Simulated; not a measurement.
# Si2Y2Pt2, r2SCAN: a self-consistent calculation at fixed positions

Program: an electronic-structure code (development build), plane waves with its own PAW datasets. The cell is a known structure type with other elements put in, at an estimated volume. It was generated, and needn't be a real material.

## Input

Lengths are in Å, energies in eV and positions fractional. Keys for the starting density, mixing and convergence are left out.

```yaml
crystal:
  lattice:
    - [4.202551, 0.0, 0.0]
    - [-2.101275, 3.639519, 0.0]
    - [0.0, 0.0, 7.395627]
  atoms:
    - { symbol: Si, position: [0.3333, 0.6667, 0.775] }
    - { symbol: Si, position: [0.6666, 0.3333, 0.275] }
    - { symbol: "Y", position: [0.0, 0.0, 0.0] }
    - { symbol: "Y", position: [0.0, 0.0, 0.5] }
    - { symbol: Pt, position: [0.3333, 0.6667, 0.234] }
    - { symbol: Pt, position: [0.6666, 0.3333, 0.734] }
kpoints:
  mp_grid: { grid: [5, 5, 3], shift: [0.0, 0.0, 0.5] }
magnetization:
  spin_polarized: false
scf:
  occupations: { method: fermi_dirac }
  lower_state_search: "off"
hamiltonian:
  pseudopotentials: { kind: paw }
  xc: r2scan
basis:
  ecutwfc: 500
```

## Result

- Free energy: -34078.5224 eV per cell, -5679.7537 eV per atom (its zero depends on the PAW datasets)
- Energy extrapolated to zero smearing: -34078.4633 eV per cell
- Valence electrons: 66
- k-points at the start of the run: 24
- Spin: not polarised

Electrons near each atom are the smooth valence density's integral over a sphere (radii in Å: Si 1.40, Y 1.40, Pt 1.40). The spheres may overlap, only waves up to 11 Å⁻¹ are summed, and the values aren't ionic charges.

| Atom | Electrons |
|---|---|
| Si 1 | 3.66 |
| Si 2 | 3.66 |
| Y 3 | 8.90 |
| Y 4 | 8.90 |
| Pt 5 | 17.28 |
| Pt 6 | 17.28 |

Long-wave Fourier components of the smooth valence density, as the integral over the cell of the density times exp(-iG·r), in electrons:

| h k l | d, Å | Re | Im |
|---|---|---|---|
| 0 0 2 | 3.698 | -15.5 | -4.01 |
| 0 1 0 | 3.639 | -1.65 | 0.00 |
| 1 0 0 | 3.639 | -1.66 | 0.00 |
| 1 -1 0 | 3.639 | -1.66 | 0.00 |
| 0 1 1 | 3.265 | 17.9 | 2.44 |
| 0 1 -1 | 3.265 | -17.9 | 2.44 |
| 1 0 1 | 3.265 | -17.9 | -2.45 |
| 1 0 -1 | 3.265 | 17.9 | -2.44 |
| 1 -1 1 | 3.265 | 17.9 | 2.45 |
| 1 -1 -1 | 3.265 | -17.9 | 2.44 |
| 0 1 2 | 2.594 | 18.4 | 1.63 |
| 0 1 -2 | 2.594 | 18.4 | -1.63 |
| 1 0 2 | 2.594 | 18.4 | 1.63 |
| 1 0 -2 | 2.594 | 18.4 | -1.63 |

This state isn't known to be the ground state.
